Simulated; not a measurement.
# DySi2, PBE: a self-consistent calculation at fixed positions

Program: an electronic-structure code (development build), plane waves with its own PAW datasets. The cell is a known structure type with other elements put in, then strained and with its atoms displaced. It was generated, and needn't be a real material.

## Input

Lengths are in Å, energies in eV and positions fractional. Keys for the starting density, mixing and convergence are left out.

```yaml
crystal:
  lattice:
    - [1.803983, 3.264654, -0.028641]
    - [-1.78678, 3.254722, -0.007053]
    - [-0.025212, -0.024067, 4.264723]
  atoms:
    - { symbol: Dy, position: [0.01632, 0.979109, 0.004822], spin: 5.0 }
    - { symbol: Si, position: [0.330657, 0.332256, 0.501184], spin: 0.0 }
    - { symbol: Si, position: [0.662139, 0.657429, 0.507206], spin: 0.0 }
kpoints:
  mp_grid: { grid: [6, 6, 4], shift: [0.0, 0.0, 0.5] }
magnetization:
  spin_polarized: true
scf:
  occupations: { method: fermi_dirac, width: 0.0543 }
hamiltonian:
  pseudopotentials: { kind: paw }
  xc: pbe
basis:
  ecutwfc: 420
```

## Result

- Free energy: -11877.6560 eV per cell, -3959.2187 eV per atom (its zero depends on the PAW datasets)
- Energy extrapolated to zero smearing: -11877.6284 eV per cell
- Valence electrons: 28
- k-points at the start of the run: 72
- Spin: collinear
- Total spin moment of the cell: about 4.5 μB

Electrons near each atom are the smooth valence density's integral over a sphere (radii in Å: Dy 1.40, Si 1.40). The spheres may overlap, only waves up to 11 Å⁻¹ are summed, and the values aren't ionic charges. The spin moments are the program's own, from other spheres that don't overlap.

| Atom | Electrons | Spin moment, μB |
|---|---|---|
| Dy 1 | 18.00 | 4.60 |
| Si 2 | 4.21 | -0.02 |
| Si 3 | 4.21 | -0.02 |

Long-wave Fourier components of the smooth valence density, as the integral over the cell of the density times exp(-iG·r), in electrons:

| h k l | d, Å | Re | Im |
|---|---|---|---|
| 0 0 1 | 4.264 | 11.1 | -0.35 |
| 1 1 0 | 3.260 | 12.0 | 0.31 |
| 1 0 0 | 3.152 | 11.7 | -1.37 |
| 0 1 0 | 3.138 | 11.5 | 1.66 |
| 1 1 -1 | 2.604 | 11.9 | 0.72 |
| 1 1 1 | 2.576 | 11.8 | 0.00 |
| 1 0 -1 | 2.554 | 11.7 | -0.76 |
| 0 1 1 | 2.534 | 11.5 | 1.11 |
| 0 1 -1 | 2.521 | 11.4 | 1.79 |
| 1 0 1 | 2.516 | 11.4 | -1.44 |
| 0 0 2 | 2.132 | 9.55 | -0.57 |
| 2 1 0 | 1.863 | 7.63 | -0.59 |
| 1 2 0 | 1.855 | 7.48 | 1.22 |
| 1 -1 0 | 1.795 | 6.92 | -1.71 |

This state isn't known to be the ground state. An open f shell has many self-consistent states, and a run often ends in a higher one.
